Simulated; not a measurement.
# BiInCs2Cl6, a composed functional: a self-consistent calculation at fixed positions

Program: an electronic-structure code (development build), plane waves with its own PAW datasets. The cell is a slab in vacuum. It was generated, and needn't be a real material.

## Input

Lengths are in Å, energies in eV and positions fractional. Keys for the starting density, mixing and convergence are left out.

```yaml
crystal:
  lattice:
    - [7.701083, 0.0, 0.0]
    - [3.850946, 6.669033, 0.0]
    - [0.0, 0.0, 22.14317064]
  atoms:
    - { symbol: Bi, position: [0.295732, 0.284586, 0.61613447] }
    - { symbol: In, position: [0.645536, 0.60141, 0.46107853] }
    - { symbol: Cs, position: [0.945905, 0.953304, 0.52264226] }
    - { symbol: Cs, position: [0.328055, 0.270598, 0.38386553] }
    - { symbol: Cl, position: [0.4501, 0.954503, 0.52710499] }
    - { symbol: Cl, position: [0.808982, 0.292359, 0.39341604] }
    - { symbol: Cl, position: [0.963893, 0.433774, 0.52664424] }
    - { symbol: Cl, position: [0.321339, 0.76889, 0.38512542] }
    - { symbol: Cl, position: [0.768419, 0.823381, 0.39550862] }
    - { symbol: Cl, position: [0.443512, 0.450436, 0.54862999] }
kpoints:
  mp_grid: { grid: [3, 3, 1], shift: [0.0, 0.0, 0.0] }
magnetization:
  spin_polarized: false
scf:
  occupations: { method: fermi_dirac }
  lower_state_search: "off"
hamiltonian:
  pseudopotentials: { kind: paw }
  xc:
    exchange: { pbe: { weight: 1.0, kappa: 1.001, mu: 0.1483 } }
    correlation: { pbe: { weight: 1.0, beta: 0.0814 } }
efield:
  axis: 3
  dipole_correction: true
basis:
  ecutwfc: 420
```

## Result

- Free energy: -35379.4388 eV per cell, -3537.9439 eV per atom (its zero depends on the PAW datasets)
- Energy extrapolated to zero smearing: -35379.3596 eV per cell
- Valence electrons: 88
- k-points at the start of the run: 5
- Spin: not polarised

Electrons near each atom are the smooth valence density's integral over a sphere (radii in Å: Bi 1.40, In 1.40, Cs 1.40, Cl 1.28). The spheres may overlap, only waves up to 11 Å⁻¹ are summed, and the values aren't ionic charges.

| Atom | Electrons |
|---|---|
| Bi 1 | 12.64 |
| In 2 | 11.22 |
| Cs 3 | 6.68 |
| Cs 4 | 6.68 |
| Cl 5 | 6.12 |
| Cl 6 | 6.16 |
| Cl 7 | 6.16 |
| Cl 8 | 6.12 |
| Cl 9 | 6.15 |
| Cl 10 | 6.16 |

Long-wave Fourier components of the smooth valence density, as its integral over the cell times exp(-iG·r), in electrons:

| h k l | d, Å | Re | Im |
|---|---|---|---|
| 0 0 1 | 22.143 | -75.1 | -6.70 |
| 0 0 2 | 11.072 | 43.4 | 9.12 |
| 0 0 3 | 7.381 | -9.47 | -5.70 |
| 1 1 0 | 6.669 | -11.2 | -4.06 |
| 1 0 0 | 6.669 | -12.6 | -3.23 |
| 0 1 0 | 6.669 | -9.75 | -7.27 |
| 1 1 1 | 6.386 | 1.22 | -1.15 |
| 1 1 -1 | 6.386 | 15.4 | 12.1 |
| 1 0 1 | 6.386 | 20.5 | 0.39 |
| 1 0 -1 | 6.386 | 0.05 | -0.46 |
| 0 1 1 | 6.386 | 18.2 | 2.87 |
| 0 1 -1 | 6.386 | -0.86 | 4.97 |
| 1 1 2 | 5.713 | 9.93 | 0.79 |
| 1 1 -2 | 5.713 | -13.0 | -18.1 |

This state isn't known to be the ground state.
